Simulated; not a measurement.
# Co2Tl2, r2SCAN: a self-consistent calculation at fixed positions

Program: an electronic-structure code (development build), plane waves with its own PAW datasets. The cell is a known structure type with other elements put in, at an estimated volume. It was generated, and needn't be a real material.

## Input

Lengths are in Å, energies in eV and positions fractional. Keys for the starting density, mixing and convergence are left out.

```yaml
crystal:
  lattice:
    - [3.787042, 0.0, 0.0]
    - [1.893521, -5.211422, 0.0]
    - [0.0, 0.0, -4.319208]
  atoms:
    - { symbol: Co, position: [0.0724, 0.8552, 0.25] }
    - { symbol: Co, position: [0.9276, 0.1448, 0.75] }
    - { symbol: Tl, position: [0.36178, 0.27644, 0.25] }
    - { symbol: Tl, position: [0.63822, 0.72356, 0.75] }
kpoints:
  mp_grid: { grid: [5, 4, 4], shift: [0.0, 0.5, 0.5] }
magnetization:
  spin_polarized: false
scf:
  occupations: { method: methfessel_paxton, width: 0.0412 }
  lower_state_search: "off"
hamiltonian:
  pseudopotentials: { kind: paw }
  xc: r2scan
basis:
  ecutwfc: 500
```

## Result

- Free energy: -33176.1830 eV per cell, -8294.0457 eV per atom (its zero depends on the PAW datasets)
- Energy extrapolated to zero smearing: -33176.1825 eV per cell
- Valence electrons: 60
- k-points at the start of the run: 20
- Spin: not polarised

Electrons near each atom are the smooth valence density's integral over a sphere (radii in Å: Co 1.39, Tl 1.40). The spheres may overlap, only waves up to 11 Å⁻¹ are summed, and the values aren't ionic charges.

| Atom | Electrons |
|---|---|
| Co 1 | 16.30 |
| Co 2 | 16.30 |
| Tl 3 | 11.23 |
| Tl 4 | 11.23 |

Long-wave Fourier components of the smooth valence density, as its integral over the cell times exp(-iG·r), in electrons:

| h k l | d, Å | Re | Im |
|---|---|---|---|
| 0 1 0 | 5.211 | 15.3 | 0.00 |
| 1 0 0 | 3.559 | 14.0 | 0.00 |
| 1 1 0 | 3.559 | 14.0 | 0.00 |
| 0 1 1 | 3.325 | 5.77 | 0.00 |
| 0 1 -1 | 3.325 | -5.77 | 0.00 |
| 1 0 1 | 2.747 | -20.0 | 0.00 |
| 1 0 -1 | 2.747 | 20.0 | 0.00 |
| 1 1 1 | 2.747 | 20.0 | 0.00 |
| 1 1 -1 | 2.747 | -20.0 | 0.00 |
| 0 2 0 | 2.606 | -16.6 | 0.00 |
| 1 2 0 | 2.560 | 14.6 | 0.00 |
| 1 -1 0 | 2.560 | 14.6 | 0.00 |
| 0 2 1 | 2.231 | 23.3 | 0.00 |
| 0 2 -1 | 2.231 | -23.3 | 0.00 |

This state isn't known to be the ground state.
